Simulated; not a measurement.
# BiGa, PBE: a self-consistent calculation at fixed positions

Program: an electronic-structure code (development build), plane waves with its own PAW datasets. The cell is a known structure type with other elements put in, then strained and with its atoms displaced. It was generated, and needn't be a real material.

## Input

Lengths are in Å, energies in eV and positions fractional. Keys for the starting density, mixing and convergence are left out.

```yaml
crystal:
  lattice:
    - [0.113983, 2.946717, 2.951196]
    - [2.978195, -0.038972, 3.104151]
    - [2.846982, 2.968459, 0.092241]
  atoms:
    - { symbol: Bi, position: [0.992708, 0.999267, 0.010394] }
    - { symbol: Ga, position: [0.497412, 0.500873, 0.499105] }
kpoints:
  mp_grid: { grid: [6, 5, 5], shift: [0.5, 0.0, 0.0] }
magnetization:
  spin_polarized: false
scf:
  occupations: { method: fermi_dirac, width: 0.0222 }
  lower_state_search: "off"
hamiltonian:
  pseudopotentials: { kind: paw }
  xc: pbe
basis:
  ecutwfc: 420
```

## Result

- Free energy: -16179.2622 eV per cell, -8089.6311 eV per atom (its zero depends on the PAW datasets)
- Energy extrapolated to zero smearing: -16179.2614 eV per cell
- Valence electrons: 28
- k-points at the start of the run: 75
- Spin: not polarised

Electrons near each atom are the smooth valence density's integral over a sphere (radii in Å: Bi 1.40, Ga 1.40). The spheres may overlap, only waves up to 11 Å⁻¹ are summed, and the values aren't ionic charges.

| Atom | Electrons |
|---|---|
| Bi 1 | 12.84 |
| Ga 2 | 11.92 |

Long-wave Fourier components of the smooth valence density, as its integral over the cell times exp(-iG·r), in electrons:

| h k l | d, Å | Re | Im |
|---|---|---|---|
| 0 1 0 | 3.514 | -0.62 | 0.10 |
| 1 1 1 | 3.455 | -0.69 | -0.29 |
| 0 0 1 | 3.308 | -0.84 | -0.62 |
| 1 0 0 | 3.277 | -0.89 | 0.24 |
| 1 0 1 | 2.977 | 16.8 | 0.05 |
| 1 1 0 | 2.973 | 16.8 | 0.49 |
| 0 1 1 | 2.848 | 16.2 | -0.45 |
| 1 2 1 | 2.149 | 12.2 | 0.03 |
| 0 1 -1 | 2.125 | 12.1 | 0.26 |
| 2 1 1 | 2.083 | 11.8 | 0.38 |
| 1 -1 0 | 2.063 | 11.7 | 0.34 |
| 1 1 2 | 2.053 | 11.6 | -0.21 |
| 1 0 -1 | 1.976 | 11.1 | 0.54 |
| 1 2 0 | 1.841 | -2.78 | 0.17 |

This state isn't known to be the ground state.
